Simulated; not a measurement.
# C3AsH5, a composed functional: a self-consistent calculation at fixed positions

Program: an electronic-structure code (development build), plane waves with its own PAW datasets. The system is an isolated atom, molecule or cluster in a periodic box.

## Input

Lengths are in Å, energies in eV and positions fractional. Keys for the starting density, mixing and convergence are left out.

```yaml
crystal:
  lattice:
    - [11.135935, 0.0, 0.0]
    - [0.0, 12.780422, 0.0]
    - [0.0, 0.0, 9.186295]
  atoms:
    - { symbol: C, position: [0.548941592, 0.452815894, 0.464849662] }
    - { symbol: C, position: [0.591882092, 0.340919391, 0.473813133] }
    - { symbol: C, position: [0.517065632, 0.542374643, 0.456137553] }
    - { symbol: As, position: [0.461717966, 0.687870252, 0.442555783] }
    - { symbol: H, position: [0.617938486, 0.322394235, 0.58399426] }
    - { symbol: H, position: [0.521240345, 0.288352074, 0.438947872] }
    - { symbol: H, position: [0.66906585, 0.330444128, 0.4011695] }
    - { symbol: H, position: [0.462630312, 0.711647926, 0.5988305] }
    - { symbol: H, position: [0.33093415, 0.663177544, 0.428756173] }
kpoints:
  mp_grid: { grid: [1, 1, 1], shift: [0.0, 0.0, 0.0] }
magnetization:
  spin_polarized: false
scf:
  occupations: { method: fermi_dirac, width: 0.0347 }
  lower_state_search: "off"
hamiltonian:
  pseudopotentials: { kind: paw }
  xc: { exchange: r2scan, correlation: pbe }
basis:
  ecutwfc: 500
```

## Result

- Free energy: -5697.0439 eV per cell, -633.0049 eV per atom (its zero depends on the PAW datasets)
- Energy extrapolated to zero smearing: -5697.0439 eV per cell
- Valence electrons: 32
- k-points at the start of the run: 1
- Spin: not polarised

Electrons near each atom are the smooth valence density's integral over a sphere (radii in Å: C 1.06, As 1.40, H 0.66). The spheres may overlap, only waves up to 11 Å⁻¹ are summed, and the values aren't ionic charges.

| Atom | Electrons |
|---|---|
| C 1 | 4.55 |
| C 2 | 4.64 |
| C 3 | 4.40 |
| As 4 | 14.52 |
| H 5 | 0.89 |
| H 6 | 0.89 |
| H 7 | 0.87 |
| H 8 | 0.74 |
| H 9 | 0.72 |

Long-wave Fourier components of the smooth valence density, as the integral over the cell of the density times exp(-iG·r), in electrons:

| h k l | d, Å | Re | Im |
|---|---|---|---|
| 0 1 0 | 12.780 | -17.1 | 9.29 |
| 1 0 0 | 11.136 | -28.4 | 0.80 |
| 0 0 1 | 9.186 | -28.4 | -7.83 |
| 1 1 0 | 8.396 | 22.4 | -10.9 |
| 1 -1 0 | 8.396 | 7.93 | 7.85 |
| 0 1 1 | 7.459 | 18.9 | -3.96 |
| 0 1 -1 | 7.459 | 11.8 | -12.2 |
| 1 0 1 | 7.086 | 24.8 | 6.20 |
| 1 0 -1 | 7.086 | 25.7 | -7.71 |
| 0 2 0 | 6.390 | -7.87 | -5.45 |
| 1 1 1 | 6.197 | -23.5 | 4.23 |
| 1 1 -1 | 6.197 | -16.7 | 14.9 |
| 1 -1 1 | 6.197 | -3.92 | -8.81 |
| 1 -1 -1 | 6.197 | -10.6 | -4.78 |

This state isn't known to be the ground state.
